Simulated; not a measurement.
# Zn2Ge2Li4S8, LDA: a self-consistent calculation at fixed positions

Program: an electronic-structure code (development build), plane waves with its own PAW datasets. The cell is a known structure type with other elements put in, at an estimated volume. It was generated, and needn't be a real material.

## Input

Lengths are in Å, energies in eV and positions fractional. Keys for the starting density, mixing and convergence are left out.

```yaml
crystal:
  lattice:
    - [7.563325, 0.0, 0.0]
    - [0.0, 6.695694, 0.0]
    - [0.0, 0.0, 6.225516]
  atoms:
    - { symbol: Zn, position: [0.0, 0.85255, 0.37172] }
    - { symbol: Zn, position: [0.5, 0.14745, 0.87172] }
    - { symbol: Ge, position: [0.5, 0.82613, 0.37507] }
    - { symbol: Ge, position: [0.0, 0.17387, 0.87507] }
    - { symbol: Li, position: [0.7546, 0.6689, 0.877] }
    - { symbol: Li, position: [0.7454, 0.3311, 0.377] }
    - { symbol: Li, position: [0.2454, 0.6689, 0.877] }
    - { symbol: Li, position: [0.2546, 0.3311, 0.377] }
    - { symbol: S, position: [0.0, 0.86589, 0.77174] }
    - { symbol: S, position: [0.5, 0.13411, 0.27174] }
    - { symbol: S, position: [0.72929, 0.66872, 0.25376] }
    - { symbol: S, position: [0.77071, 0.33128, 0.75376] }
    - { symbol: S, position: [0.27071, 0.66872, 0.25376] }
    - { symbol: S, position: [0.22929, 0.33128, 0.75376] }
    - { symbol: S, position: [0.5, 0.80719, 0.72108] }
    - { symbol: S, position: [0.0, 0.19281, 0.22108] }
kpoints:
  mp_grid: { grid: [3, 3, 3], shift: [0.0, 0.0, 0.0] }
magnetization:
  spin_polarized: false
scf:
  occupations: { method: fermi_dirac }
  lower_state_search: "off"
hamiltonian:
  pseudopotentials: { kind: paw }
  xc: lda
basis:
  ecutwfc: 420
```

## Result

- Free energy: -22700.3063 eV per cell, -1418.7691 eV per atom (its zero depends on the PAW datasets)
- Energy extrapolated to zero smearing: -22700.3063 eV per cell
- Valence electrons: 112
- k-points at the start of the run: 8
- Spin: not polarised

Electrons near each atom are the smooth valence density's integral over a sphere (radii in Å: Zn 1.40, Ge 1.40, Li 1.40, S 1.32). The spheres may overlap, only waves up to 11 Å⁻¹ are summed, and the values aren't ionic charges.

| Atom | Electrons |
|---|---|
| Zn 1 | 11.11 |
| Zn 2 | 11.11 |
| Ge 3 | 13.64 |
| Ge 4 | 13.64 |
| Li 5 | 3.07 |
| Li 6 | 3.07 |
| Li 7 | 3.07 |
| Li 8 | 3.07 |
| S 9 | 5.43 |
| S 10 | 5.43 |
| S 11 | 5.41 |
| S 12 | 5.41 |
| S 13 | 5.41 |
| S 14 | 5.41 |
| S 15 | 5.42 |
| S 16 | 5.42 |

Long-wave Fourier components of the smooth valence density, as the integral over the cell of the density times exp(-iG·r), in electrons:

| h k l | d, Å | Re | Im |
|---|---|---|---|
| 0 1 0 | 6.696 | 20.2 | 0.00 |
| 1 1 0 | 5.013 | 0.00 | -8.13 |
| 1 -1 0 | 5.013 | 0.00 | 8.13 |
| 1 0 1 | 4.807 | 5.50 | 4.41 |
| 1 0 -1 | 4.807 | 5.50 | -4.41 |
| 0 1 1 | 4.559 | 21.0 | -20.7 |
| 0 1 -1 | 4.559 | -21.0 | -20.7 |
| 1 1 1 | 3.905 | 0.29 | 0.15 |
| 1 1 -1 | 3.905 | 0.29 | -0.15 |
| 1 -1 1 | 3.905 | 0.29 | 0.15 |
| 1 -1 -1 | 3.905 | 0.29 | -0.15 |
| 2 0 0 | 3.782 | 31.8 | 0.00 |
| 0 2 0 | 3.348 | -32.7 | 0.00 |
| 2 1 0 | 3.293 | 35.7 | 0.00 |

This state isn't known to be the ground state.
